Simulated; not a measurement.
# Cd2Se4Sn, a composed functional: a self-consistent calculation at fixed positions

Program: an electronic-structure code (development build), plane waves with its own PAW datasets. The cell is a known structure type with other elements put in, then strained and with its atoms displaced. It was generated, and needn't be a real material.

## Input

Lengths are in Å, energies in eV and positions fractional. Keys for the starting density, mixing and convergence are left out.

```yaml
crystal:
  lattice:
    - [0.010456, 5.905893, 0.087103]
    - [5.719166, 0.010456, -0.096338]
    - [2.961174, 2.871049, -5.815873]
  atoms:
    - { symbol: Cd, position: [0.58726, 0.521398, 0.93057] }
    - { symbol: Cd, position: [0.209612, 0.776807, 0.498077] }
    - { symbol: Se, position: [0.885495, 0.271183, 0.793497] }
    - { symbol: Se, position: [0.658883, 0.695799, 0.158718] }
    - { symbol: Se, position: [0.33244, 0.934645, 0.825055] }
    - { symbol: Se, position: [0.110123, 0.163826, 0.195343] }
    - { symbol: Sn, position: [0.78506, 0.263392, 0.487569] }
kpoints:
  mp_grid: { grid: [4, 4, 3], shift: [0.5, 0.0, 0.0] }
magnetization:
  spin_polarized: false
scf:
  occupations: { method: methfessel_paxton, width: 0.0211 }
  lower_state_search: "off"
hamiltonian:
  pseudopotentials: { kind: paw }
  xc:
    exchange: { pbe: { weight: 1.0, kappa: 0.497, mu: 0.1325 } }
    correlation: pbesol
basis:
  ecutwfc: 420
```

## Result

- Free energy: -44037.2201 eV per cell, -6291.0314 eV per atom (its zero depends on the PAW datasets)
- Energy extrapolated to zero smearing: -44037.2201 eV per cell
- Valence electrons: 118
- k-points at the start of the run: 24
- Spin: not polarised

Electrons near each atom are the smooth valence density's integral over a sphere (radii in Å: Cd 1.40, Se 1.40, Sn 1.40). The spheres may overlap, only waves up to 11 Å⁻¹ are summed, and the values aren't ionic charges.

| Atom | Electrons |
|---|---|
| Cd 1 | 18.88 |
| Cd 2 | 18.58 |
| Se 3 | 15.05 |
| Se 4 | 14.94 |
| Se 5 | 14.81 |
| Se 6 | 14.98 |
| Sn 7 | 12.23 |

Long-wave Fourier components of the smooth valence density, as its integral over the cell times exp(-iG·r), in electrons:

| h k l | d, Å | Re | Im |
|---|---|---|---|
| 0 0 1 | 5.807 | 9.56 | 7.29 |
| 1 0 0 | 5.327 | -1.22 | 3.19 |
| 1 0 1 | 5.201 | -20.5 | 7.90 |
| 0 1 1 | 5.199 | -5.74 | -2.14 |
| 0 1 0 | 5.062 | -1.71 | 1.09 |
| 1 1 1 | 4.116 | -12.6 | -7.64 |
| 1 -1 0 | 4.098 | -5.18 | -3.59 |
| 1 -1 -1 | 3.421 | 30.1 | 31.8 |
| 1 1 2 | 3.363 | 35.3 | 40.8 |
| 1 1 0 | 3.353 | 30.2 | -52.4 |
| 1 0 -1 | 3.283 | -17.3 | 17.6 |
| 1 -1 1 | 3.280 | 43.6 | -28.8 |
| 0 1 2 | 3.256 | -9.89 | 13.5 |
| 1 0 2 | 3.194 | -8.87 | -8.38 |

This state isn't known to be the ground state.
